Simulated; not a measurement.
# Si4Cu4Tb3, PBE: a self-consistent calculation at fixed positions

Program: an electronic-structure code (development build), plane waves with its own PAW datasets. The cell is strained, with displaced atoms. It was generated, and needn't be a real material.

## Input

Lengths are in Å, energies in eV and positions fractional. Keys for the starting density, mixing and convergence are left out.

```yaml
crystal:
  lattice:
    - [0.016477, -0.001744, 4.213504]
    - [0.013581, -6.647269, 0.00276]
    - [7.000152, 3.310268, -2.080783]
  atoms:
    - { symbol: Si, position: [0.198333, 0.718609, 0.428962] }
    - { symbol: Si, position: [0.779986, 0.27875, 0.571681] }
    - { symbol: Cu, position: [0.336223, 0.148528, 0.661904] }
    - { symbol: Cu, position: [0.668408, 0.843793, 0.338325] }
    - { symbol: Cu, position: [0.339493, 0.522457, 0.667717] }
    - { symbol: Cu, position: [0.665114, 0.496217, 0.345433] }
    - { symbol: Si, position: [0.507001, 0.843897, 0.006878] }
    - { symbol: Si, position: [0.501762, 0.165473, 0.003704] }
    - { symbol: Tb, position: [0.114389, 0.125703, 0.249674] }
    - { symbol: Tb, position: [0.891761, 0.889574, 0.765561] }
    - { symbol: Tb, position: [0.988444, 0.492913, 0.995714] }
kpoints:
  mp_grid: { grid: [5, 3, 3], shift: [0.5, 0.5, 0.0] }
magnetization:
  spin_polarized: false
scf:
  occupations: { method: fermi_dirac }
  lower_state_search: "off"
hamiltonian:
  pseudopotentials: { kind: paw }
  xc: pbe
basis:
  ecutwfc: 420
```

## Result

- Free energy: -58865.3661 eV per cell, -5351.3969 eV per atom (its zero depends on the PAW datasets)
- Energy extrapolated to zero smearing: -58864.1223 eV per cell
- Valence electrons: 149
- k-points at the start of the run: 23
- Spin: not polarised

Electrons near each atom are the smooth valence density's integral over a sphere (radii in Å: Si 1.40, Cu 1.40, Tb 1.40). The spheres may overlap, only waves up to 11 Å⁻¹ are summed, and the values aren't ionic charges.

| Atom | Electrons |
|---|---|
| Si 1 | 3.38 |
| Si 2 | 3.36 |
| Cu 3 | 18.64 |
| Cu 4 | 18.67 |
| Cu 5 | 18.56 |
| Cu 6 | 18.63 |
| Si 7 | 3.67 |
| Si 8 | 3.68 |
| Tb 9 | 16.94 |
| Tb 10 | 16.94 |
| Tb 11 | 16.78 |

Long-wave Fourier components of the smooth valence density, as its integral over the cell times exp(-iG·r), in electrons:

| h k l | d, Å | Re | Im |
|---|---|---|---|
| 0 0 1 | 7.015 | -18.6 | 0.97 |
| 0 1 0 | 6.017 | -4.90 | 0.56 |
| 0 1 -1 | 5.998 | -5.51 | -1.54 |
| 1 0 0 | 4.044 | -0.76 | 1.28 |
| 1 0 -1 | 4.027 | 0.04 | 1.05 |
| 0 1 1 | 3.832 | 0.47 | -0.59 |
| 0 1 -2 | 3.818 | -0.61 | 0.02 |
| 1 1 -1 | 3.560 | 33.7 | -2.14 |
| 1 -1 0 | 3.557 | 35.0 | 0.29 |
| 0 0 2 | 3.507 | -35.0 | 4.09 |
| 0 2 -1 | 3.324 | 0.10 | 0.26 |
| 1 1 0 | 3.186 | -20.3 | -2.95 |
| 1 -1 1 | 3.178 | -22.2 | -1.28 |
| 1 -1 -1 | 3.167 | -25.1 | 2.57 |

This state isn't known to be the ground state.
